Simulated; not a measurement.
# Rh8B2Sm2, PBE: a self-consistent calculation at fixed positions

Program: an electronic-structure code (development build), plane waves with its own PAW datasets. The cell is a known structure type with other elements put in, then strained and with its atoms displaced. It was generated, and needn't be a real material.

## Input

Lengths are in Å, energies in eV and positions fractional. Keys for the starting density, mixing and convergence are left out.

```yaml
crystal:
  lattice:
    - [5.278304, 0.135543, 0.073007]
    - [-2.521768, 4.628552, -0.043207]
    - [0.100485, -0.010654, 7.445111]
  atoms:
    - { symbol: Rh, position: [0.357137, 0.673175, 0.00498] }
    - { symbol: Rh, position: [0.677634, 0.337152, 0.995158] }
    - { symbol: B, position: [0.329462, 0.611756, 0.521625] }
    - { symbol: B, position: [0.667711, 0.29523, 0.495731] }
    - { symbol: Sm, position: [0.964367, 0.016089, 0.51231] }
    - { symbol: Sm, position: [0.011007, 0.03606, 0.991288] }
    - { symbol: Rh, position: [0.505254, 0.04119, 0.271751] }
    - { symbol: Rh, position: [0.515856, 0.473357, 0.304953] }
    - { symbol: Rh, position: [0.994537, 0.489466, 0.262684] }
    - { symbol: Rh, position: [0.996175, 0.486898, 0.709976] }
    - { symbol: Rh, position: [0.515495, 0.490995, 0.734122] }
    - { symbol: Rh, position: [0.507717, 0.946951, 0.721243] }
kpoints:
  mp_grid: { grid: [4, 4, 3], shift: [0.0, 0.0, 0.5] }
magnetization:
  spin_polarized: false
scf:
  occupations: { method: fermi_dirac }
  lower_state_search: "off"
hamiltonian:
  pseudopotentials: { kind: paw }
  xc: pbe
basis:
  ecutwfc: 420
```

## Result

- Free energy: -68018.0751 eV per cell, -5668.1729 eV per atom (its zero depends on the PAW datasets)
- Energy extrapolated to zero smearing: -68017.2127 eV per cell
- Valence electrons: 174
- k-points at the start of the run: 26
- Spin: not polarised

Electrons near each atom are the smooth valence density's integral over a sphere (radii in Å: Rh 1.40, B 1.15, Sm 1.40). The spheres may overlap, only waves up to 11 Å⁻¹ are summed, and the values aren't ionic charges.

| Atom | Electrons |
|---|---|
| Rh 1 | 16.42 |
| Rh 2 | 16.54 |
| B 3 | 2.97 |
| B 4 | 3.04 |
| Sm 5 | 13.81 |
| Sm 6 | 13.70 |
| Rh 7 | 16.67 |
| Rh 8 | 16.75 |
| Rh 9 | 16.46 |
| Rh 10 | 16.59 |
| Rh 11 | 16.71 |
| Rh 12 | 16.61 |

Long-wave Fourier components of the smooth valence density, as its integral over the cell times exp(-iG·r), in electrons:

| h k l | d, Å | Re | Im |
|---|---|---|---|
| 0 0 1 | 7.443 | 9.14 | 2.44 |
| 1 0 0 | 4.699 | -20.9 | 8.16 |
| 0 1 0 | 4.692 | -21.1 | -8.37 |
| 1 -1 0 | 4.500 | -18.7 | 4.79 |
| 1 0 1 | 4.014 | -6.79 | -2.12 |
| 0 1 -1 | 3.976 | 2.85 | 0.11 |
| 0 1 1 | 3.962 | -12.9 | 0.92 |
| 1 0 -1 | 3.934 | -5.52 | -2.93 |
| 1 -1 1 | 3.895 | -16.4 | 2.67 |
| 1 -1 -1 | 3.808 | 1.67 | -3.89 |
| 0 0 2 | 3.721 | -19.5 | -0.50 |
| 1 0 2 | 2.950 | 21.5 | -7.92 |
| 0 1 -2 | 2.921 | 19.3 | 1.96 |
| 0 1 2 | 2.910 | 27.5 | -2.14 |

This state isn't known to be the ground state.
